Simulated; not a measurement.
# CsP3Zn4, a composed functional: a self-consistent calculation at fixed positions

Program: an electronic-structure code (development build), plane waves with its own PAW datasets. The cell matches entry 4326067 of the Crystallography Open Database, at 1.038 times its volume per atom.

## Input

Lengths are in Å, energies in eV and positions fractional. Keys for the starting density, mixing and convergence are left out.

```yaml
crystal:
  lattice:
    - [4.136849, 0.0, 0.0]
    - [0.0, 4.136849, 0.0]
    - [0.0, 0.0, 10.462978]
  atoms:
    - { symbol: Cs, position: [0.0, 0.0, 0.5] }
    - { symbol: P, position: [0.5, 0.5, 0.27771] }
    - { symbol: P, position: [0.5, 0.5, 0.72229] }
    - { symbol: P, position: [0.0, 0.0, 0.0] }
    - { symbol: Zn, position: [0.0, 0.5, 0.15339] }
    - { symbol: Zn, position: [0.5, 0.0, 0.15339] }
    - { symbol: Zn, position: [0.0, 0.5, 0.84661] }
    - { symbol: Zn, position: [0.5, 0.0, 0.84661] }
kpoints:
  mp_grid: { grid: [4, 4, 2], shift: [0.0, 0.0, 0.5] }
magnetization:
  spin_polarized: false
scf:
  occupations: { method: gaussian, width: 0.2346 }
  lower_state_search: "off"
hamiltonian:
  pseudopotentials: { kind: paw }
  xc:
    exchange: { pbe: { weight: 1.0, kappa: 0.893, mu: 0.2452 } }
    correlation: pbesol
basis:
  ecutwfc: 420
```

## Result

- Free energy: -21348.4073 eV per cell, -2668.5509 eV per atom (its zero depends on the PAW datasets)
- Energy extrapolated to zero smearing: -21348.3951 eV per cell
- Valence electrons: 72
- k-points at the start of the run: 6
- Spin: not polarised

Electrons near each atom are the smooth valence density's integral over a sphere (radii in Å: Cs 1.40, P 1.39, Zn 1.40). The spheres may overlap, only waves up to 11 Å⁻¹ are summed, and the values aren't ionic charges.

| Atom | Electrons |
|---|---|
| Cs 1 | 6.70 |
| P 2 | 4.55 |
| P 3 | 4.55 |
| P 4 | 4.65 |
| Zn 5 | 11.28 |
| Zn 6 | 11.28 |
| Zn 7 | 11.28 |
| Zn 8 | 11.28 |

Long-wave Fourier components of the smooth valence density, as its integral over the cell times exp(-iG·r), in electrons:

| h k l | d, Å | Re | Im |
|---|---|---|---|
| 0 0 1 | 10.463 | 21.3 | 0.00 |
| 0 0 2 | 5.231 | -11.9 | 0.00 |
| 0 1 0 | 4.137 | 1.67 | 0.00 |
| 1 0 0 | 4.137 | 1.67 | 0.00 |
| 0 1 1 | 3.847 | -0.68 | 0.00 |
| 0 1 -1 | 3.847 | -0.68 | 0.00 |
| 1 0 1 | 3.847 | -0.68 | 0.00 |
| 1 0 -1 | 3.847 | -0.68 | 0.00 |
| 0 0 3 | 3.488 | -34.2 | 0.00 |
| 0 1 2 | 3.245 | 9.62 | 0.00 |
| 0 1 -2 | 3.245 | 9.62 | 0.00 |
| 1 0 2 | 3.245 | 9.62 | 0.00 |
| 1 0 -2 | 3.245 | 9.62 | 0.00 |
| 1 1 0 | 2.925 | -25.2 | 0.00 |

This state isn't known to be the ground state.
